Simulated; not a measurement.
# Sb2Na2Ti2O, r2SCAN: a self-consistent calculation at fixed positions

Program: an electronic-structure code (development build), plane waves with its own PAW datasets. The cell is disordered. It was generated, and needn't be a real material.

## Input

Lengths are in Å, energies in eV and positions fractional. Keys for the starting density, mixing and convergence are left out.

```yaml
crystal:
  lattice:
    - [6.685651, -0.432118, 0.829865]
    - [0.458528, 5.208813, 0.662332]
    - [-0.08069, -0.197189, 4.582254]
  atoms:
    - { symbol: Sb, position: [0.334345, 0.38689, 0.283174] }
    - { symbol: Sb, position: [0.687672, 0.24724, 0.559558] }
    - { symbol: Na, position: [0.385661, 0.827836, 0.626675] }
    - { symbol: Na, position: [0.959651, 0.676381, 0.542578] }
    - { symbol: Ti, position: [0.045418, 0.170087, 0.89598] }
    - { symbol: Ti, position: [0.683874, 0.847664, 0.07475] }
    - { symbol: O, position: [0.373722, 0.360937, 0.779695] }
kpoints:
  mp_grid: { grid: [3, 4, 4], shift: [0.0, 0.0, 0.5] }
magnetization:
  spin_polarized: false
scf:
  occupations: { method: fermi_dirac }
  lower_state_search: "off"
hamiltonian:
  pseudopotentials: { kind: paw }
  xc: r2scan
basis:
  ecutwfc: 500
```

## Result

- Free energy: -21548.2777 eV per cell, -3078.3254 eV per atom (its zero depends on the PAW datasets)
- Energy extrapolated to zero smearing: -21548.1265 eV per cell
- Valence electrons: 78
- k-points at the start of the run: 24
- Spin: not polarised

Electrons near each atom are the smooth valence density's integral over a sphere (radii in Å: Sb 1.40, Na 1.40, Ti 1.40, O 0.95). The spheres may overlap, only waves up to 11 Å⁻¹ are summed, and the values aren't ionic charges.

| Atom | Electrons |
|---|---|
| Sb 1 | 13.07 |
| Sb 2 | 13.08 |
| Na 3 | 8.39 |
| Na 4 | 8.39 |
| Ti 5 | 10.46 |
| Ti 6 | 10.48 |
| O 7 | 5.61 |

Long-wave Fourier components of the smooth valence density, as its integral over the cell times exp(-iG·r), in electrons:

| h k l | d, Å | Re | Im |
|---|---|---|---|
| 1 0 0 | 6.708 | -7.95 | 0.19 |
| 0 1 0 | 5.251 | -1.92 | -11.0 |
| 0 0 1 | 4.546 | -9.16 | 6.97 |
| 1 1 0 | 4.196 | -2.19 | 12.1 |
| 1 -1 0 | 4.076 | 7.53 | 8.36 |
| 1 0 1 | 3.963 | 3.66 | 3.63 |
| 1 0 -1 | 3.592 | 5.52 | -5.62 |
| 0 1 1 | 3.578 | 11.1 | 6.19 |
| 2 0 0 | 3.354 | -3.34 | 6.84 |
| 0 1 -1 | 3.312 | 6.59 | -6.40 |
| 1 1 1 | 3.302 | 1.89 | -0.55 |
| 1 -1 1 | 3.041 | 24.1 | 6.38 |
| 1 -1 -1 | 3.030 | 15.9 | 26.9 |
| 1 1 -1 | 2.904 | -19.6 | -16.4 |

This state isn't known to be the ground state.
